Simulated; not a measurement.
# Au2F9Co2, PBE: a self-consistent calculation at fixed positions

Program: an electronic-structure code (development build), plane waves with its own PAW datasets. The cell is a crystal's, with a point defect. It was generated, and needn't be a real material.

## Input

Lengths are in Å, energies in eV and positions fractional. Keys for the starting density, mixing and convergence are left out.

```yaml
crystal:
  lattice:
    - [5.418144, 0.031983, -0.148247]
    - [0.06023, 4.939693, -0.069252]
    - [-1.306114, -2.319227, 7.053365]
  atoms:
    - { symbol: Au, position: [0.006305, 0.988558, 0.979836] }
    - { symbol: Au, position: [0.045391, 0.035534, 0.51282] }
    - { symbol: F, position: [0.147232, 0.243132, 0.38391] }
    - { symbol: F, position: [0.163065, 0.29754, 0.913922] }
    - { symbol: F, position: [0.903215, 0.729455, 0.095957] }
    - { symbol: F, position: [0.849615, 0.707161, 0.606167] }
    - { symbol: F, position: [0.489463, 0.490316, 0.251798] }
    - { symbol: F, position: [0.527608, 0.516262, 0.766972] }
    - { symbol: F, position: [0.674971, 0.199349, 0.477942] }
    - { symbol: F, position: [0.696699, 0.194817, 0.955192] }
    - { symbol: F, position: [0.276513, 0.766415, 0.045902] }
    - { symbol: Co, position: [0.49519, 0.527535, 0.997604] }
    - { symbol: Co, position: [0.500827, 0.5244, 0.491125] }
kpoints:
  mp_grid: { grid: [4, 4, 3], shift: [0.5, 0.5, 0.5] }
magnetization:
  spin_polarized: false
scf:
  occupations: { method: fermi_dirac }
  lower_state_search: "off"
hamiltonian:
  pseudopotentials: { kind: paw }
  xc: pbe
basis:
  ecutwfc: 420
```

## Result

- Free energy: -43813.2414 eV per cell, -3370.2493 eV per atom (its zero depends on the PAW datasets)
- Energy extrapolated to zero smearing: -43813.0741 eV per cell
- Valence electrons: 135
- k-points at the start of the run: 24
- Spin: not polarised

Electrons near each atom are the smooth valence density's integral over a sphere (radii in Å: Au 1.40, F 0.96, Co 1.39). The spheres may overlap, only waves up to 11 Å⁻¹ are summed, and the values aren't ionic charges.

| Atom | Electrons |
|---|---|
| Au 1 | 18.24 |
| Au 2 | 18.01 |
| F 3 | 6.79 |
| F 4 | 6.69 |
| F 5 | 6.69 |
| F 6 | 6.62 |
| F 7 | 6.75 |
| F 8 | 6.73 |
| F 9 | 6.68 |
| F 10 | 6.73 |
| F 11 | 6.88 |
| Co 12 | 17.82 |
| Co 13 | 17.02 |

Long-wave Fourier components of the smooth valence density, as its integral over the cell times exp(-iG·r), in electrons:

| h k l | d, Å | Re | Im |
|---|---|---|---|
| 0 0 1 | 6.983 | 7.68 | 1.22 |
| 1 0 0 | 5.303 | -1.49 | -0.93 |
| 1 0 -1 | 4.716 | 6.46 | -6.89 |
| 0 1 0 | 4.670 | -10.8 | -3.03 |
| 0 1 -1 | 4.644 | -1.36 | 8.79 |
| 1 0 1 | 3.858 | -4.27 | -2.25 |
| 1 1 -1 | 3.655 | 6.05 | 8.60 |
| 1 -1 0 | 3.595 | 62.0 | -0.69 |
| 0 0 2 | 3.491 | 62.2 | 5.75 |
| 1 1 0 | 3.421 | 55.9 | -3.19 |
| 0 1 1 | 3.403 | -0.34 | 11.3 |
| 0 1 -2 | 3.372 | -14.9 | -2.96 |
| 1 -1 1 | 3.352 | -5.39 | 4.44 |
| 1 0 -2 | 3.238 | 0.21 | 4.07 |

This state isn't known to be the ground state.
